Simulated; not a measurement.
# Gd4Bi2, r2SCAN: a self-consistent calculation at fixed positions

Program: an electronic-structure code (development build), plane waves with its own PAW datasets. The cell is a known structure type with other elements put in, at an estimated volume. It was generated, and needn't be a real material.

## Input

Lengths are in Å, energies in eV and positions fractional. Keys for the starting density, mixing and convergence are left out.

```yaml
crystal:
  lattice:
    - [0.0, 4.94298054, 0.0]
    - [4.94298054, 0.0, 0.0]
    - [2.47149027, 2.47149027, -8.59981749]
  atoms:
    - { symbol: Gd, position: [0.5, 0.0, 0.0] }
    - { symbol: Gd, position: [0.0, 0.5, 0.0] }
    - { symbol: Gd, position: [0.32825, 0.32825, 0.3435] }
    - { symbol: Gd, position: [0.67175, 0.67175, 0.6565] }
    - { symbol: Bi, position: [0.13666, 0.13666, 0.72668] }
    - { symbol: Bi, position: [0.86334, 0.86334, 0.27332] }
kpoints:
  mp_grid: { grid: [4, 4, 2], shift: [0.0, 0.0, 0.0] }
magnetization:
  spin_polarized: false
scf:
  occupations: { method: fermi_dirac, width: 0.0379 }
  lower_state_search: standard
hamiltonian:
  pseudopotentials: { kind: paw }
  xc: r2scan
basis:
  ecutwfc: 500
```

## Result

- Free energy: -62180.4347 eV per cell, -10363.4058 eV per atom (its zero depends on the PAW datasets)
- Energy extrapolated to zero smearing: -62180.4129 eV per cell
- Valence electrons: 102
- k-points at the start of the run: 20 (the crystal's symmetry wasn't imposed)
- Spin: not polarised

Electrons near each atom are the smooth valence density's integral over a sphere (radii in Å: Gd 1.40, Bi 1.40). The spheres may overlap, only waves up to 11 Å⁻¹ are summed, and the values aren't ionic charges.

| Atom | Electrons |
|---|---|
| Gd 1 | 15.86 |
| Gd 2 | 15.86 |
| Gd 3 | 15.77 |
| Gd 4 | 15.77 |
| Bi 5 | 13.01 |
| Bi 6 | 13.01 |

Long-wave Fourier components of the smooth valence density, as its integral over the cell times exp(-iG·r), in electrons:

| h k l | d, Å | Re | Im |
|---|---|---|---|
| 0 0 1 | 8.600 | 10.8 | 0.00 |
| 0 1 0 | 4.751 | 1.61 | 0.00 |
| 0 1 1 | 4.751 | 1.61 | 0.00 |
| 1 0 0 | 4.751 | 1.61 | 0.00 |
| 1 0 1 | 4.751 | 1.61 | 0.00 |
| 0 0 2 | 4.300 | -4.19 | 0.00 |
| 0 1 2 | 3.744 | 7.90 | 0.00 |
| 0 1 -1 | 3.744 | 7.90 | 0.00 |
| 1 0 2 | 3.744 | 7.90 | 0.00 |
| 1 0 -1 | 3.744 | 7.90 | 0.00 |
| 1 1 1 | 3.495 | 18.7 | 0.00 |
| 1 -1 0 | 3.495 | 18.7 | 0.00 |
| 1 1 0 | 3.238 | -37.2 | 0.00 |
| 1 1 2 | 3.238 | -37.2 | 0.00 |

This state isn't known to be the ground state.
